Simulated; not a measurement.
# In5YbRh, r2SCAN: a self-consistent calculation at fixed positions

Program: an electronic-structure code (development build), plane waves with its own PAW datasets. The cell is strained, with displaced atoms. It was generated, and needn't be a real material.

## Input

Lengths are in Å, energies in eV and positions fractional. Keys for the starting density, mixing and convergence are left out.

```yaml
crystal:
  lattice:
    - [4.657715, 0.01841, 0.009807]
    - [0.01841, 4.651645, -0.001695]
    - [0.015883, -0.002744, 7.530034]
  atoms:
    - { symbol: In, position: [0.497008, 0.517921, 0.997304] }
    - { symbol: Yb, position: [0.024155, 0.007881, 0.001573] }
    - { symbol: Rh, position: [0.995902, 0.97132, 0.496754] }
    - { symbol: In, position: [0.525183, 0.004823, 0.311079] }
    - { symbol: In, position: [0.005218, 0.531296, 0.307181] }
    - { symbol: In, position: [0.486334, 0.004024, 0.690917] }
    - { symbol: In, position: [0.985546, 0.511763, 0.691456] }
kpoints:
  mp_grid: { grid: [4, 4, 3], shift: [0.5, 0.0, 0.5] }
magnetization:
  spin_polarized: true
scf:
  occupations: { method: fermi_dirac }
hamiltonian:
  pseudopotentials: { kind: paw }
  xc: r2scan
basis:
  ecutwfc: 500
```

## Result

- Free energy: -48283.4036 eV per cell, -6897.6291 eV per atom (its zero depends on the PAW datasets)
- Energy extrapolated to zero smearing: -48283.3330 eV per cell
- Valence electrons: 106
- k-points at the start of the run: 24
- Spin: collinear, with every site's spin moment under 0.01 μB

Electrons near each atom are the smooth valence density's integral over a sphere (radii in Å: In 1.40, Yb 1.40, Rh 1.40). The spheres may overlap, only waves up to 11 Å⁻¹ are summed, and the values aren't ionic charges.

| Atom | Electrons |
|---|---|
| In 1 | 11.46 |
| Yb 2 | 22.03 |
| Rh 3 | 16.46 |
| In 4 | 11.54 |
| In 5 | 11.57 |
| In 6 | 11.52 |
| In 7 | 11.53 |

Long-wave Fourier components of the smooth valence density, as its integral over the cell times exp(-iG·r), in electrons:

| h k l | d, Å | Re | Im |
|---|---|---|---|
| 0 0 1 | 7.530 | 1.27 | -0.33 |
| 1 0 0 | 4.658 | 23.8 | -1.56 |
| 0 1 0 | 4.652 | 23.9 | 4.82 |
| 1 0 1 | 3.969 | -2.52 | -4.63 |
| 0 1 -1 | 3.959 | -4.59 | -2.26 |
| 0 1 1 | 3.956 | -2.53 | -3.62 |
| 1 0 -1 | 3.954 | -4.51 | -3.04 |
| 0 0 2 | 3.765 | 13.6 | 0.50 |
| 1 1 0 | 3.304 | 4.02 | 0.93 |
| 1 -1 0 | 3.278 | 4.31 | -5.02 |
| 1 1 1 | 3.029 | 27.5 | -7.76 |
| 1 1 -1 | 3.023 | 20.4 | -6.63 |
| 1 -1 1 | 3.010 | 25.6 | 1.53 |
| 1 -1 -1 | 3.002 | 22.4 | 2.09 |

This state isn't known to be the ground state.
